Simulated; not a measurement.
# NCH4, a composed functional: a self-consistent calculation at fixed positions

Program: an electronic-structure code (development build), plane waves with its own PAW datasets. The system is an isolated atom, molecule or cluster in a periodic box.

## Input

Lengths are in Å, energies in eV and positions fractional. Keys for the starting density, mixing and convergence are left out.

```yaml
crystal:
  lattice:
    - [9.415648, 0.0, 0.0]
    - [0.0, 9.626138, 0.0]
    - [0.0, 0.0, 10.123898]
  atoms:
    - { symbol: "N", position: [0.414558314, 0.473419188, 0.427322575], spin: 1.0 }
    - { symbol: C, position: [0.507326504, 0.519358282, 0.529936624], spin: 0.0 }
    - { symbol: H, position: [0.455150069, 0.386080405, 0.385253233], spin: 0.0 }
    - { symbol: H, position: [0.452916102, 0.5454563, 0.614746767], spin: 0.0 }
    - { symbol: H, position: [0.585441686, 0.443846139, 0.550591373], spin: 0.0 }
    - { symbol: H, position: [0.560136374, 0.613919595, 0.496351268], spin: 0.0 }
kpoints:
  mp_grid: { grid: [1, 1, 1], shift: [0, 0, 0] }
magnetization:
  spin_polarized: true
scf:
  occupations: { method: gaussian, width: 0.0796 }
hamiltonian:
  pseudopotentials: { kind: paw }
  xc: { preset: r2scan0, exx: 0.233 }
basis:
  ecutwfc: 500
```

## Result

- Free energy: -698.8446 eV per cell, -116.4741 eV per atom (its zero depends on the PAW datasets)
- Valence electrons: 13
- k-points at the start of the run: 1
- Spin: collinear
- Total spin moment of the cell: about 1.0 μB

Electrons near each atom are the smooth valence density's integral over a sphere (radii in Å: N 1.02, C 1.06, H 0.66). The spheres may overlap, only waves up to 11 Å⁻¹ are summed, and the values aren't ionic charges. The spin moments are the program's own, from other spheres that don't overlap.

| Atom | Electrons | Spin moment, μB |
|---|---|---|
| N 1 | 5.09 | 0.24 |
| C 2 | 4.89 | -0.01 |
| H 3 | 0.98 | -0.01 |
| H 4 | 0.96 | 0.02 |
| H 5 | 0.94 | 0.00 |
| H 6 | 0.87 | 0.03 |

Long-wave Fourier components of the smooth valence density, as its integral over the cell times exp(-iG·r), in electrons:

| h k l | d, Å | Re | Im |
|---|---|---|---|
| 0 0 1 | 10.124 | -11.4 | -1.20 |
| 0 1 0 | 9.626 | -11.8 | -0.33 |
| 1 0 0 | 9.416 | -11.3 | -2.15 |
| 0 1 1 | 6.976 | 9.57 | 1.23 |
| 0 1 -1 | 6.976 | 11.2 | -0.88 |
| 1 0 1 | 6.895 | 8.64 | 2.54 |
| 1 0 -1 | 6.895 | 11.3 | 0.85 |
| 1 1 0 | 6.731 | 9.77 | 2.25 |
| 1 -1 0 | 6.731 | 10.8 | 1.85 |
| 1 1 1 | 5.605 | -6.66 | -2.09 |
| 1 1 -1 | 5.605 | -10.5 | -1.33 |
| 1 -1 1 | 5.605 | -9.04 | -2.63 |
| 1 -1 -1 | 5.605 | -10.0 | -0.51 |
| 0 0 2 | 5.062 | 7.49 | 1.79 |

This state isn't known to be the ground state.
